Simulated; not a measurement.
# S5In2Hg2, PBE0: a self-consistent calculation at fixed positions

Program: an electronic-structure code (development build), plane waves with its own PAW datasets. The cell is a known structure type with other elements put in, at an estimated volume. It was generated, and needn't be a real material.

## Input

Lengths are in Å, energies in eV and positions fractional. Keys for the starting density, mixing and convergence are left out.

```yaml
crystal:
  lattice:
    - [4.032061, 0.0, 0.0]
    - [-2.016031, 3.49187, 0.0]
    - [-2.016031, 1.163957, 16.152678]
  atoms:
    - { symbol: S, position: [0.607, 0.393, 0.821] }
    - { symbol: S, position: [0.469, 0.531, 0.407] }
    - { symbol: S, position: [0.744, 0.256, 0.232] }
    - { symbol: S, position: [0.005, 0.995, 0.015] }
    - { symbol: S, position: [0.868, 0.132, 0.604] }
    - { symbol: In, position: [0.106, 0.894, 0.318] }
    - { symbol: In, position: [0.921, 0.079, 0.763] }
    - { symbol: Hg, position: [0.691, 0.309, 0.073] }
    - { symbol: Hg, position: [0.521, 0.479, 0.563] }
kpoints:
  mp_grid: { grid: [3, 3, 1], shift: [0, 0, 0] }
magnetization:
  spin_polarized: false
scf:
  occupations: { method: fermi_dirac }
hamiltonian:
  pseudopotentials: { kind: paw }
  xc: pbe0
basis:
  ecutwfc: 420
```

## Result

The hybrid ran on the mesh above. Its free energy and density were then corrected to a 5×5×2 mesh, by adding the change that a PBE run showed between the two meshes.

- Free energy: -43346.2781 eV per cell, -4816.2531 eV per atom (its zero depends on the PAW datasets)
- Valence electrons: 96
- k-points at the start of the run: 4
- Spin: not polarised

Electrons near each atom are the smooth valence density's integral over a sphere (radii in Å: S 1.32, In 1.40, Hg 1.40). The spheres may overlap, only waves up to 11 Å⁻¹ are summed, and the values aren't ionic charges.

| Atom | Electrons |
|---|---|
| S 1 | 5.30 |
| S 2 | 5.30 |
| S 3 | 5.28 |
| S 4 | 5.30 |
| S 5 | 5.52 |
| In 6 | 11.22 |
| In 7 | 11.43 |
| Hg 8 | 18.63 |
| Hg 9 | 18.76 |

Long-wave Fourier components of the smooth valence density, as its integral over the cell times exp(-iG·r), in electrons:

| h k l | d, Å | Re | Im |
|---|---|---|---|
| 0 0 1 | 16.153 | -5.16 | -0.88 |
| 0 0 2 | 8.076 | 5.29 | -15.3 |
| 0 0 3 | 5.384 | 5.67 | -6.43 |
| 0 0 4 | 4.038 | 3.63 | -44.3 |
| 0 1 0 | 3.483 | -5.25 | -20.7 |
| 1 0 0 | 3.483 | -5.25 | 20.7 |
| 1 -1 -1 | 3.483 | -5.22 | -20.7 |
| 0 1 1 | 3.456 | 13.2 | -13.2 |
| 1 0 -1 | 3.456 | 13.2 | 13.2 |
| 1 -1 0 | 3.456 | 13.3 | -13.2 |
| 1 0 1 | 3.355 | 4.85 | 10.7 |
| 0 1 -1 | 3.355 | 4.85 | -10.7 |
| 1 -1 -2 | 3.355 | 4.88 | -10.7 |
| 0 1 2 | 3.285 | -35.6 | 7.80 |

This state isn't known to be the ground state.
